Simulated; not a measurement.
# Ba2Pr2O6, PBE +U: a self-consistent calculation at fixed positions

Program: an electronic-structure code (development build), plane waves with its own PAW datasets. The cell is a known structure type with other elements put in, at an estimated volume. It was generated, and needn't be a real material.

## Input

Lengths are in Å, energies in eV and positions fractional. Keys for the starting density, mixing and convergence are left out.

```yaml
crystal:
  lattice:
    - [4.5139645, 0.0, 0.0]
    - [0.0, 9.02792899, 0.0]
    - [0.0, 0.0, 4.5139645]
  atoms:
    - { symbol: Ba, position: [0.0, 0.0, 0.0] }
    - { symbol: Ba, position: [0.0, 0.5, 0.0] }
    - { symbol: Pr, position: [0.5, 0.25, 0.5], spin: 2.0 }
    - { symbol: Pr, position: [0.5, 0.75, 0.5], spin: -2.0 }
    - { symbol: O, position: [0.5, 0.25, 0.0] }
    - { symbol: O, position: [0.5, 0.75, 0.0] }
    - { symbol: O, position: [0.0, 0.25, 0.5] }
    - { symbol: O, position: [0.0, 0.75, 0.5] }
    - { symbol: O, position: [0.5, 0.0, 0.5] }
    - { symbol: O, position: [0.5, 0.5, 0.5] }
kpoints:
  mp_grid: { grid: [4, 2, 4], shift: [0.5, 0.5, 0.5] }
magnetization:
  spin_polarized: true
scf:
  occupations: { method: fermi_dirac }
hamiltonian:
  pseudopotentials: { kind: paw }
  xc: pbe
  hubbard: { projectors: atomic, sites: [{ species: Pr, l: f, u_eff: 6.31 }] }
basis:
  ecutwfc: 420
```

## Result

- Free energy: -29181.9279 eV per cell, -2918.1928 eV per atom (its zero depends on the PAW datasets)
- Energy extrapolated to zero smearing: -29181.9276 eV per cell
- Valence electrons: 82
- k-points at the start of the run: 16 (the crystal's symmetry wasn't imposed)
- Spin: collinear
- Total spin moment of the cell: about 0.0 μB

Electrons near each atom are the smooth valence density's integral over a sphere (radii in Å: Ba 1.40, Pr 1.40, O 0.95). The spheres may overlap, only waves up to 11 Å⁻¹ are summed, and the values aren't ionic charges. The spin moments are the program's own, from other spheres that don't overlap.

| Atom | Electrons | Spin moment, μB |
|---|---|---|
| Ba 1 | 7.29 | 0.00 |
| Ba 2 | 7.29 | 0.00 |
| Pr 3 | 10.54 | 1.17 |
| Pr 4 | 10.54 | -1.17 |
| O 5 | 5.63 | -0.07 |
| O 6 | 5.63 | 0.07 |
| O 7 | 5.63 | -0.07 |
| O 8 | 5.63 | 0.07 |
| O 9 | 5.63 | 0.00 |
| O 10 | 5.63 | 0.00 |

Long-wave Fourier components of the smooth valence density, as the integral over the cell of the density times exp(-iG·r), in electrons:

| h k l | d, Å | Re | Im |
|---|---|---|---|
| 0 0 1 | 4.514 | -16.1 | 0.00 |
| 1 0 0 | 4.514 | -16.1 | 0.00 |
| 0 2 0 | 4.514 | -16.1 | 0.00 |
| 1 0 1 | 3.192 | 10.0 | 0.00 |
| 1 0 -1 | 3.192 | 10.0 | 0.00 |
| 0 2 1 | 3.192 | 10.0 | 0.00 |
| 0 2 -1 | 3.192 | 10.0 | 0.00 |
| 1 2 0 | 3.192 | 10.0 | 0.00 |
| 1 -2 0 | 3.192 | 10.0 | 0.00 |
| 1 2 1 | 2.606 | 20.9 | 0.00 |
| 1 2 -1 | 2.606 | 20.9 | 0.00 |
| 1 -2 1 | 2.606 | 20.9 | 0.00 |
| 1 -2 -1 | 2.606 | 20.9 | 0.00 |
| 0 0 2 | 2.257 | 30.9 | 0.00 |

This state isn't known to be the ground state. An open f shell has many self-consistent states, and a run often ends in a higher one.
